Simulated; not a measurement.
# HfNa4O5, a composed functional: a self-consistent calculation at fixed positions

Program: an electronic-structure code (development build), plane waves with its own PAW datasets. The cell is a known structure type with other elements put in, then strained and with its atoms displaced. It was generated, and needn't be a real material.

## Input

Lengths are in Å, energies in eV and positions fractional. Keys for the starting density, mixing and convergence are left out.

```yaml
crystal:
  lattice:
    - [-0.042534, -0.01979, 4.664511]
    - [3.720959, -3.788299, 2.313692]
    - [3.823572, 3.848378, -2.383127]
  atoms:
    - { symbol: Hf, position: [0.017782, 0.966951, 0.022876] }
    - { symbol: Na, position: [0.435484, 0.795641, 0.624959] }
    - { symbol: Na, position: [0.241924, 0.399476, 0.801326] }
    - { symbol: Na, position: [0.602997, 0.209162, 0.374953] }
    - { symbol: Na, position: [0.812333, 0.589509, 0.208644] }
    - { symbol: O, position: [0.527067, 0.995356, 0.998879] }
    - { symbol: O, position: [0.103529, 0.179317, 0.371074] }
    - { symbol: O, position: [0.310661, 0.62614, 0.20605] }
    - { symbol: O, position: [0.946262, 0.815308, 0.691517] }
    - { symbol: O, position: [0.758424, 0.325396, 0.80595] }
kpoints:
  mp_grid: { grid: [5, 4, 4], shift: [0.5, 0.0, 0.5] }
magnetization:
  spin_polarized: false
scf:
  occupations: { method: fermi_dirac }
  lower_state_search: "off"
hamiltonian:
  pseudopotentials: { kind: paw }
  xc: { exchange: rpbe, correlation: pbe }
basis:
  ecutwfc: 420
```

## Result

- Free energy: -24541.1445 eV per cell, -2454.1144 eV per atom (its zero depends on the PAW datasets)
- Energy extrapolated to zero smearing: -24540.9430 eV per cell
- Valence electrons: 92
- k-points at the start of the run: 40
- Spin: not polarised

Electrons near each atom are the smooth valence density's integral over a sphere (radii in Å: Hf 1.40, Na 1.40, O 0.95). The spheres may overlap, only waves up to 11 Å⁻¹ are summed, and the values aren't ionic charges.

| Atom | Electrons |
|---|---|
| Hf 1 | 24.22 |
| Na 2 | 8.45 |
| Na 3 | 8.45 |
| Na 4 | 8.47 |
| Na 5 | 8.43 |
| O 6 | 5.61 |
| O 7 | 5.56 |
| O 8 | 5.62 |
| O 9 | 5.64 |
| O 10 | 5.50 |

Long-wave Fourier components of the smooth valence density, as its integral over the cell times exp(-iG·r), in electrons:

| h k l | d, Å | Re | Im |
|---|---|---|---|
| 0 0 1 | 5.402 | 18.6 | -2.27 |
| 0 1 0 | 5.318 | 16.7 | 3.29 |
| 1 0 -1 | 3.999 | 14.4 | 1.19 |
| 1 1 -1 | 3.992 | 15.9 | 7.26 |
| 1 0 0 | 3.963 | 12.7 | -1.48 |
| 1 1 0 | 3.935 | 16.4 | 3.13 |
| 0 1 -1 | 3.808 | 15.4 | 5.37 |
| 0 1 1 | 3.771 | 12.4 | 4.21 |
| 1 1 -2 | 2.779 | 20.5 | 2.24 |
| 1 0 -2 | 2.775 | 8.46 | 1.46 |
| 1 -1 -1 | 2.742 | 22.2 | -3.29 |
| 1 0 1 | 2.738 | 21.5 | -2.83 |
| 1 -1 0 | 2.737 | 7.87 | -3.24 |
| 1 2 -1 | 2.735 | 3.81 | 8.59 |

This state isn't known to be the ground state.
